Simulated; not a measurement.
# Sr2Sn2H2Ga2, PBE: a self-consistent calculation at fixed positions

Program: an electronic-structure code (development build), plane waves with its own PAW datasets. The cell is strained, with displaced atoms. It was generated, and needn't be a real material.

## Input

Lengths are in Å, energies in eV and positions fractional. Keys for the starting density, mixing and convergence are left out.

```yaml
crystal:
  lattice:
    - [6.622015, 3.813582, -0.042797]
    - [-2.191282, 3.785772, 0.042692]
    - [-0.049498, 0.028508, 5.123828]
  atoms:
    - { symbol: Sr, position: [0.999587, 0.028479, 0.016893] }
    - { symbol: Sr, position: [0.507892, 0.46804, 0.018127] }
    - { symbol: Sn, position: [0.181842, 0.54472, 0.439308] }
    - { symbol: Sn, position: [0.657443, 0.021589, 0.488957] }
    - { symbol: H, position: [0.343068, 0.008231, 0.932456] }
    - { symbol: H, position: [0.831705, 0.487033, 0.931027] }
    - { symbol: Ga, position: [0.356617, 0.972689, 0.594097] }
    - { symbol: Ga, position: [0.814189, 0.559337, 0.625101] }
kpoints:
  mp_grid: { grid: [3, 4, 4], shift: [0.0, 0.5, 0.0] }
magnetization:
  spin_polarized: false
scf:
  occupations: { method: cold, width: 0.0947 }
  lower_state_search: "off"
hamiltonian:
  pseudopotentials: { kind: paw }
  xc: pbe
basis:
  ecutwfc: 420
```

## Result

- Free energy: -26737.0897 eV per cell, -3342.1362 eV per atom (its zero depends on the PAW datasets)
- Energy extrapolated to zero smearing: -26737.0897 eV per cell
- Valence electrons: 76
- k-points at the start of the run: 24
- Spin: not polarised

Electrons near each atom are the smooth valence density's integral over a sphere (radii in Å: Sr 1.40, Sn 1.40, H 0.66, Ga 1.40). The spheres may overlap, only waves up to 11 Å⁻¹ are summed, and the values aren't ionic charges.

| Atom | Electrons |
|---|---|
| Sr 1 | 8.01 |
| Sr 2 | 8.06 |
| Sn 3 | 12.39 |
| Sn 4 | 12.56 |
| H 5 | 0.66 |
| H 6 | 0.70 |
| Ga 7 | 12.37 |
| Ga 8 | 12.29 |

Long-wave Fourier components of the smooth valence density, as its integral over the cell times exp(-iG·r), in electrons:

| h k l | d, Å | Re | Im |
|---|---|---|---|
| 1 0 0 | 7.641 | -4.53 | 1.15 |
| 0 0 1 | 5.123 | -23.2 | 8.33 |
| 0 1 0 | 4.374 | 0.92 | 4.64 |
| 1 0 -1 | 4.277 | 9.37 | 2.40 |
| 1 0 1 | 4.233 | -1.02 | -1.46 |
| 2 0 0 | 3.821 | -8.83 | 1.70 |
| 1 -1 0 | 3.799 | -10.3 | -3.90 |
| 1 1 0 | 3.792 | -7.03 | 0.84 |
| 0 1 1 | 3.359 | -5.14 | -5.45 |
| 0 1 -1 | 3.295 | 0.32 | -8.42 |
| 1 -1 -1 | 3.085 | 11.7 | 0.90 |
| 2 0 -1 | 3.079 | 36.7 | 6.75 |
| 1 1 1 | 3.065 | 34.8 | -12.6 |
| 2 0 1 | 3.046 | 10.1 | -2.63 |

This state isn't known to be the ground state.
